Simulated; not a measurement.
# Ru2Zn6, PBE: a self-consistent calculation at fixed positions

Program: an electronic-structure code (development build), plane waves with its own PAW datasets. The cell is strained, with displaced atoms. It was generated, and needn't be a real material.

## Input

Lengths are in Å, energies in eV and positions fractional. Keys for the starting density, mixing and convergence are left out.

```yaml
crystal:
  lattice:
    - [-0.009449, 3.665303, -0.004867]
    - [3.653201, -0.009449, -0.007309]
    - [1.836955, 1.837968, -7.622786]
  atoms:
    - { symbol: Ru, position: [0.137458, 0.115282, 0.76431] }
    - { symbol: Ru, position: [0.89802, 0.882383, 0.227946] }
    - { symbol: Zn, position: [0.510909, 0.007433, 0.995091] }
    - { symbol: Zn, position: [0.010827, 0.496825, 0.997163] }
    - { symbol: Zn, position: [0.736164, 0.247989, 0.509705] }
    - { symbol: Zn, position: [0.258151, 0.744784, 0.48627] }
    - { symbol: Zn, position: [0.625488, 0.609533, 0.745626] }
    - { symbol: Zn, position: [0.383934, 0.370384, 0.253772] }
kpoints:
  mp_grid: { grid: [5, 5, 3], shift: [0.0, 0.0, 0.0] }
magnetization:
  spin_polarized: false
scf:
  occupations: { method: fermi_dirac }
  lower_state_search: "off"
hamiltonian:
  pseudopotentials: { kind: paw }
  xc: pbe
basis:
  ecutwfc: 420
```

## Result

- Free energy: -31672.0420 eV per cell, -3959.0052 eV per atom (its zero depends on the PAW datasets)
- Energy extrapolated to zero smearing: -31671.9817 eV per cell
- Valence electrons: 104
- k-points at the start of the run: 38
- Spin: not polarised

Electrons near each atom are the smooth valence density's integral over a sphere (radii in Å: Ru 1.40, Zn 1.40). The spheres may overlap, only waves up to 11 Å⁻¹ are summed, and the values aren't ionic charges.

| Atom | Electrons |
|---|---|
| Ru 1 | 15.39 |
| Ru 2 | 15.37 |
| Zn 3 | 11.89 |
| Zn 4 | 11.90 |
| Zn 5 | 11.67 |
| Zn 6 | 11.65 |
| Zn 7 | 11.74 |
| Zn 8 | 11.71 |

Long-wave Fourier components of the smooth valence density, as the integral over the cell of the density times exp(-iG·r), in electrons:

| h k l | d, Å | Re | Im |
|---|---|---|---|
| 0 0 1 | 7.617 | 2.82 | 0.34 |
| 0 0 2 | 3.808 | -3.93 | 0.22 |
| 1 0 1 | 3.566 | 4.58 | -1.27 |
| 1 0 0 | 3.561 | 1.59 | -1.45 |
| 0 1 1 | 3.556 | 6.07 | -0.71 |
| 0 1 0 | 3.549 | 2.98 | -1.35 |
| 1 0 2 | 2.976 | 3.41 | 0.20 |
| 0 1 2 | 2.971 | -0.80 | -0.22 |
| 1 0 -1 | 2.968 | 2.92 | 1.31 |
| 0 1 -1 | 2.960 | -0.45 | 0.23 |
| 1 -1 0 | 2.594 | 1.05 | -2.49 |
| 1 1 1 | 2.581 | 1.03 | -0.73 |
| 0 0 3 | 2.539 | -3.98 | 0.15 |
| 1 -1 -1 | 2.456 | 0.80 | 0.77 |

This state isn't known to be the ground state.
